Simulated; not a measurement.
# MoH2, PBEsol with spin-orbit coupling: a self-consistent calculation at fixed positions

Program: an electronic-structure code (development build), plane waves with its own PAW datasets. The cell is a known structure type with other elements put in, at an estimated volume. It was generated, and needn't be a real material.

## Input

Lengths are in Å, energies in eV and positions fractional. Keys for the starting density, mixing and convergence are left out.

```yaml
crystal:
  lattice:
    - [3.05625927, 0.0, 0.0]
    - [-1.52812913, 2.64680074, 0.0]
    - [0.0, 0.0, 3.11938861]
  atoms:
    - { symbol: Mo, position: [0.0, 0.0, 0.0], spin: 2, spin_axis: [0.0, 0.0, 1.0] }
    - { symbol: H, position: [0.3333, 0.6667, 0.5] }
    - { symbol: H, position: [0.6666, 0.3333, 0.5] }
kpoints:
  mp_grid: { grid: [7, 7, 6], shift: [0.0, 0.0, 0.5] }
magnetization:
  noncollinear: true
  spin_orbit: true
scf:
  occupations: { method: fermi_dirac }
hamiltonian:
  pseudopotentials: { kind: paw_fr }
  xc: pbesol
basis:
  ecutwfc: 420
```

## Result

- Free energy: -4927.7862 eV per cell, -1642.5954 eV per atom (its zero depends on the PAW datasets)
- Energy extrapolated to zero smearing: -4927.7572 eV per cell
- Valence electrons: 16
- k-points at the start of the run: 84
- Spin: spinor wavefunctions, with every site's spin moment under 0.01 μB

Electrons near each atom are the smooth valence density's integral over a sphere (radii in Å: Mo 1.40, H 0.66). The spheres may overlap, only waves up to 11 Å⁻¹ are summed, and the values aren't ionic charges.

| Atom | Electrons |
|---|---|
| Mo 1 | 12.41 |
| H 2 | 0.54 |
| H 3 | 0.54 |

Long-wave Fourier components of the smooth valence density, as its integral over the cell times exp(-iG·r), in electrons:

| h k l | d, Å | Re | Im |
|---|---|---|---|
| 0 0 1 | 3.119 | 6.75 | 0.00 |
| 0 1 0 | 2.647 | 6.08 | 0.00 |
| 1 0 0 | 2.647 | 6.08 | 0.00 |
| 1 -1 0 | 2.647 | 6.08 | 0.00 |
| 0 1 1 | 2.018 | 4.75 | 0.00 |
| 0 1 -1 | 2.018 | 4.75 | 0.00 |
| 1 0 1 | 2.018 | 4.75 | 0.00 |
| 1 0 -1 | 2.018 | 4.75 | 0.00 |
| 1 -1 1 | 2.018 | 4.75 | 0.00 |
| 1 -1 -1 | 2.018 | 4.75 | 0.00 |
| 0 0 2 | 1.560 | 3.00 | 0.00 |
| 1 1 0 | 1.528 | 2.81 | 0.00 |
| 1 -2 0 | 1.528 | 2.81 | 0.00 |
| 2 -1 0 | 1.528 | 2.81 | 0.00 |

This state isn't known to be the ground state.
